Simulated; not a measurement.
# Ti2O4, a composed functional: a self-consistent calculation at fixed positions

Program: an electronic-structure code (development build), plane waves with its own PAW datasets. The cell is strained, with displaced atoms. It was generated, and needn't be a real material.

## Input

Lengths are in Å, energies in eV and positions fractional. Keys for the starting density, mixing and convergence are left out.

```yaml
crystal:
  lattice:
    - [-1.85411499, 1.97017783, 4.75409154]
    - [1.98415577, -1.87535192, 4.76808862]
    - [1.82464013, 1.84587707, -4.71640049]
  atoms:
    - { symbol: Ti, position: [0.9702339, 0.98282469, 0.96802698], spin: 1.0 }
    - { symbol: Ti, position: [0.77086335, 0.25775542, 0.54313174], spin: 1.0 }
    - { symbol: O, position: [0.17340343, 0.17564378, 0.00037257] }
    - { symbol: O, position: [0.93406797, 0.44226004, 0.5514681] }
    - { symbol: O, position: [0.5417664, 0.08145641, 0.49536292] }
    - { symbol: O, position: [0.82998856, 0.84697763, 0.00401923] }
kpoints:
  mp_grid: { grid: [3, 3, 4], shift: [0, 0, 0] }
magnetization:
  spin_polarized: true
scf:
  occupations: { method: fermi_dirac, width: 0.0201 }
hamiltonian:
  pseudopotentials: { kind: paw }
  xc:
    exchange: pbe
    correlation: pbe
    exx: { coeff: 0.24, omega: 0.111 }
basis:
  ecutwfc: 420
```

## Result

The hybrid ran on the mesh above. Its free energy and density were then corrected to a 5×5×7 mesh, by adding the change that a PBE run showed between the two meshes.

- Free energy: -7268.3860 eV per cell, -1211.3977 eV per atom (its zero depends on the PAW datasets)
- Valence electrons: 48
- k-points at the start of the run: 19
- Spin: collinear, with every site's spin moment under 0.01 μB

Electrons near each atom are the smooth valence density's integral over a sphere (radii in Å: Ti 1.40, O 0.95). The spheres may overlap, only waves up to 11 Å⁻¹ are summed, and the values aren't ionic charges.

| Atom | Electrons |
|---|---|
| Ti 1 | 13.75 |
| Ti 2 | 13.06 |
| O 3 | 5.93 |
| O 4 | 6.04 |
| O 5 | 5.92 |
| O 6 | 6.21 |

Long-wave Fourier components of the smooth valence density, as its integral over the cell times exp(-iG·r), in electrons:

| h k l | d, Å | Re | Im |
|---|---|---|---|
| 1 1 -1 | 4.759 | 0.60 | 1.34 |
| 0 1 0 | 3.569 | 12.4 | -11.8 |
| 1 0 0 | 3.566 | 13.4 | 12.6 |
| 0 1 -1 | 3.517 | 10.7 | 12.4 |
| 1 0 -1 | 3.502 | 14.7 | -12.8 |
| 1 -1 0 | 2.717 | 0.13 | 0.38 |
| 0 0 1 | 2.674 | 0.34 | 4.22 |
| 1 2 -1 | 2.471 | -1.59 | 0.57 |
| 2 1 -1 | 2.464 | -3.97 | 3.68 |
| 1 2 -2 | 2.416 | -1.67 | 2.98 |
| 2 1 -2 | 2.405 | -0.37 | -0.46 |
| 2 2 -2 | 2.380 | 5.47 | 1.85 |
| 1 1 0 | 2.365 | 2.11 | 0.98 |
| 0 2 -1 | 2.365 | 4.15 | 1.58 |

This state isn't known to be the ground state.
